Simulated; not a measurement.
# Pt4Sn8, r2SCAN: a self-consistent calculation at fixed positions

Program: an electronic-structure code (development build), plane waves with its own PAW datasets. The cell is strained, with displaced atoms. It was generated, and needn't be a real material.

## Input

Lengths are in Å, energies in eV and positions fractional. Keys for the starting density, mixing and convergence are left out.

```yaml
crystal:
  lattice:
    - [-3.203146, 0.032474, 3.309532]
    - [3.125099, -6.417267, 3.166536]
    - [3.001342, 6.358459, 3.172676]
  atoms:
    - { symbol: Pt, position: [0.08823, 0.969965, 0.01641] }
    - { symbol: Pt, position: [0.944077, 0.536757, 0.565938] }
    - { symbol: Pt, position: [0.564476, 0.054181, 0.502835] }
    - { symbol: Pt, position: [0.499228, 0.486885, 0.9593] }
    - { symbol: Sn, position: [0.025284, 0.164525, 0.416632] }
    - { symbol: Sn, position: [0.942124, 0.652698, 0.880769] }
    - { symbol: Sn, position: [0.533358, 0.148357, 0.890543] }
    - { symbol: Sn, position: [0.52127, 0.587169, 0.405918] }
    - { symbol: Sn, position: [0.963306, 0.409191, 0.161749] }
    - { symbol: Sn, position: [0.976012, 0.880739, 0.607064] }
    - { symbol: Sn, position: [0.453216, 0.42103, 0.609866] }
    - { symbol: Sn, position: [0.461127, 0.857137, 0.114646] }
kpoints:
  mp_grid: { grid: [4, 3, 3], shift: [0.0, 0.5, 0.5] }
magnetization:
  spin_polarized: false
scf:
  occupations: { method: fermi_dirac }
  lower_state_search: "off"
hamiltonian:
  pseudopotentials: { kind: paw }
  xc: r2scan
basis:
  ecutwfc: 500
```

## Result

- Free energy: -98453.0519 eV per cell, -8204.4210 eV per atom (its zero depends on the PAW datasets)
- Energy extrapolated to zero smearing: -98452.9794 eV per cell
- Valence electrons: 184
- k-points at the start of the run: 19
- Spin: not polarised

Electrons near each atom are the smooth valence density's integral over a sphere (radii in Å: Pt 1.40, Sn 1.40). The spheres may overlap, only waves up to 11 Å⁻¹ are summed, and the values aren't ionic charges.

| Atom | Electrons |
|---|---|
| Pt 1 | 17.42 |
| Pt 2 | 17.77 |
| Pt 3 | 17.20 |
| Pt 4 | 17.27 |
| Sn 5 | 12.44 |
| Sn 6 | 12.81 |
| Sn 7 | 12.31 |
| Sn 8 | 12.65 |
| Sn 9 | 12.27 |
| Sn 10 | 12.33 |
| Sn 11 | 12.81 |
| Sn 12 | 12.67 |

Long-wave Fourier components of the smooth valence density, as its integral over the cell times exp(-iG·r), in electrons:

| h k l | d, Å | Re | Im |
|---|---|---|---|
| 0 1 0 | 7.299 | -9.25 | 1.54 |
| 0 0 1 | 7.207 | -5.00 | 9.45 |
| 0 1 -1 | 6.387 | 8.40 | 15.6 |
| 1 0 0 | 4.603 | -2.06 | 7.12 |
| 0 1 1 | 4.405 | 0.75 | 1.75 |
| 1 0 1 | 3.943 | -9.44 | -12.5 |
| 1 1 0 | 3.928 | 3.90 | 1.64 |
| 1 -1 0 | 3.860 | 4.82 | -19.2 |
| 0 2 -1 | 3.854 | -12.7 | 14.7 |
| 1 0 -1 | 3.818 | 0.84 | -10.8 |
| 0 1 -2 | 3.813 | -0.67 | 0.44 |
| 1 -1 1 | 3.760 | 30.7 | -6.47 |
| 1 1 -1 | 3.709 | 48.9 | -7.91 |
| 0 2 0 | 3.649 | 47.3 | -6.36 |

This state isn't known to be the ground state.
